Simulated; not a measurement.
# CdNi3N, PBE +U: a self-consistent calculation at fixed positions

Program: an electronic-structure code (development build), plane waves with its own PAW datasets. The cell is strained, with displaced atoms. It was generated, and needn't be a real material.

## Input

Lengths are in Å, energies in eV and positions fractional. Keys for the starting density, mixing and convergence are left out.

```yaml
crystal:
  lattice:
    - [3.867862, -0.024975, 0.021613]
    - [-0.024975, 3.79949, -0.045947]
    - [0.021613, -0.045947, 3.887116]
  atoms:
    - { symbol: Cd, position: [0.015432, 0.001698, 0.063315] }
    - { symbol: Ni, position: [0.942184, 0.494702, 0.541991] }
    - { symbol: Ni, position: [0.513639, 0.984235, 0.487302] }
    - { symbol: Ni, position: [0.466335, 0.46415, 0.004249] }
    - { symbol: "N", position: [0.508549, 0.537317, 0.488342] }
kpoints:
  mp_grid: { grid: [5, 5, 5], shift: [0.0, 0.5, 0.0] }
magnetization:
  spin_polarized: true
scf:
  occupations: { method: fermi_dirac }
hamiltonian:
  pseudopotentials: { kind: paw }
  xc: pbe
  hubbard:
    projectors: all-electron-ortho-atomic
    sites: [{ species: Ni, l: d, u_eff: 3.58 }]
    double_counting: amf
basis:
  ecutwfc: 420
```

## Result

- Free energy: -26157.3639 eV per cell, -5231.4728 eV per atom (its zero depends on the PAW datasets)
- Energy extrapolated to zero smearing: -26157.3155 eV per cell
- Valence electrons: 79
- k-points at the start of the run: 63
- Spin: collinear, with every site's spin moment under 0.01 μB

Electrons near each atom are the smooth valence density's integral over a sphere (radii in Å: Cd 1.40, Ni 1.38, N 1.02). The spheres may overlap, only waves up to 11 Å⁻¹ are summed, and the values aren't ionic charges.

| Atom | Electrons |
|---|---|
| Cd 1 | 19.05 |
| Ni 2 | 18.34 |
| Ni 3 | 18.46 |
| Ni 4 | 18.06 |
| N 5 | 5.27 |

Long-wave Fourier components of the smooth valence density, as its integral over the cell times exp(-iG·r), in electrons:

| h k l | d, Å | Re | Im |
|---|---|---|---|
| 0 0 1 | 3.886 | -4.02 | -4.00 |
| 1 0 0 | 3.867 | -4.06 | 2.20 |
| 0 1 0 | 3.798 | -2.98 | -1.63 |
| 1 0 1 | 2.756 | 1.41 | -9.75 |
| 0 1 -1 | 2.749 | 1.40 | 4.09 |
| 1 -1 0 | 2.728 | 3.43 | -2.52 |
| 1 0 -1 | 2.726 | 4.68 | -9.55 |
| 1 1 0 | 2.693 | 2.13 | -1.96 |
| 0 1 1 | 2.685 | 1.56 | -13.2 |
| 1 -1 1 | 2.259 | 41.4 | -6.46 |
| 1 1 -1 | 2.223 | 38.1 | 15.2 |
| 1 -1 -1 | 2.207 | 39.0 | 6.42 |
| 1 1 1 | 2.204 | 39.4 | 2.65 |
| 0 0 2 | 1.943 | 37.3 | -10.1 |

This state isn't known to be the ground state.
